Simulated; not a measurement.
# Al4Zn2Se8, a composed functional: a self-consistent calculation at fixed positions

Program: an electronic-structure code (development build), plane waves with its own PAW datasets. The cell is a known structure type with other elements put in, then strained and with its atoms displaced. It was generated, and needn't be a real material.

## Input

Lengths are in Å, energies in eV and positions fractional. Keys for the starting density, mixing and convergence are left out.

```yaml
crystal:
  lattice:
    - [0.031185, 5.351432, 5.372177]
    - [5.338749, 0.020526, 5.382836]
    - [5.329629, 5.352972, 0.029645]
  atoms:
    - { symbol: Al, position: [0.012486, 0.997, 0.989005] }
    - { symbol: Al, position: [0.51648, 0.998801, 0.987221] }
    - { symbol: Al, position: [0.995656, 0.008671, 0.507033] }
    - { symbol: Al, position: [0.998257, 0.495203, 0.000724] }
    - { symbol: Zn, position: [0.36884, 0.391627, 0.37224] }
    - { symbol: Zn, position: [0.615071, 0.627678, 0.639369] }
    - { symbol: Se, position: [0.224016, 0.225736, 0.24741] }
    - { symbol: Se, position: [0.20351, 0.768189, 0.768007] }
    - { symbol: Se, position: [0.249065, 0.232307, 0.797345] }
    - { symbol: Se, position: [0.775777, 0.208062, 0.763271] }
    - { symbol: Se, position: [0.801954, 0.223818, 0.229699] }
    - { symbol: Se, position: [0.779623, 0.750822, 0.764226] }
    - { symbol: Se, position: [0.241775, 0.786605, 0.243122] }
    - { symbol: Se, position: [0.771359, 0.774267, 0.199452] }
kpoints:
  mp_grid: { grid: [3, 3, 3], shift: [0.0, 0.0, 0.0] }
magnetization:
  spin_polarized: false
scf:
  occupations: { method: cold, width: 0.0206 }
  lower_state_search: "off"
hamiltonian:
  pseudopotentials: { kind: paw }
  xc: { exchange: r2scan, correlation: pbe }
basis:
  ecutwfc: 500
```

## Result

- Free energy: -52646.0290 eV per cell, -3760.4306 eV per atom (its zero depends on the PAW datasets)
- Energy extrapolated to zero smearing: -52646.0290 eV per cell
- Valence electrons: 164
- k-points at the start of the run: 14
- Spin: not polarised

Electrons near each atom are the smooth valence density's integral over a sphere (radii in Å: Al 1.40, Zn 1.40, Se 1.40). The spheres may overlap, only waves up to 11 Å⁻¹ are summed, and the values aren't ionic charges.

| Atom | Electrons |
|---|---|
| Al 1 | 2.29 |
| Al 2 | 2.18 |
| Al 3 | 2.28 |
| Al 4 | 2.23 |
| Zn 5 | 11.01 |
| Zn 6 | 11.00 |
| Se 7 | 15.25 |
| Se 8 | 15.29 |
| Se 9 | 15.26 |
| Se 10 | 15.29 |
| Se 11 | 15.24 |
| Se 12 | 15.26 |
| Se 13 | 15.21 |
| Se 14 | 15.23 |

Long-wave Fourier components of the smooth valence density, as its integral over the cell times exp(-iG·r), in electrons:

| h k l | d, Å | Re | Im |
|---|---|---|---|
| 1 1 1 | 6.199 | -4.13 | -0.48 |
| 0 1 0 | 6.167 | 5.20 | 1.16 |
| 0 0 1 | 6.153 | 5.07 | 0.78 |
| 1 0 0 | 6.150 | 7.43 | -1.19 |
| 1 1 0 | 5.362 | 2.06 | -0.27 |
| 1 0 1 | 5.342 | -0.95 | 1.70 |
| 0 1 1 | 5.318 | 0.11 | -1.83 |
| 2 1 1 | 3.791 | -22.6 | 6.28 |
| 1 2 1 | 3.791 | -21.5 | 4.93 |
| 0 1 -1 | 3.778 | 21.9 | 2.41 |
| 1 1 2 | 3.777 | -22.1 | 1.08 |
| 1 0 -1 | 3.762 | 22.3 | 3.64 |
| 1 -1 0 | 3.761 | 22.2 | 1.64 |
| 2 2 1 | 3.241 | 14.3 | 1.07 |

This state isn't known to be the ground state.
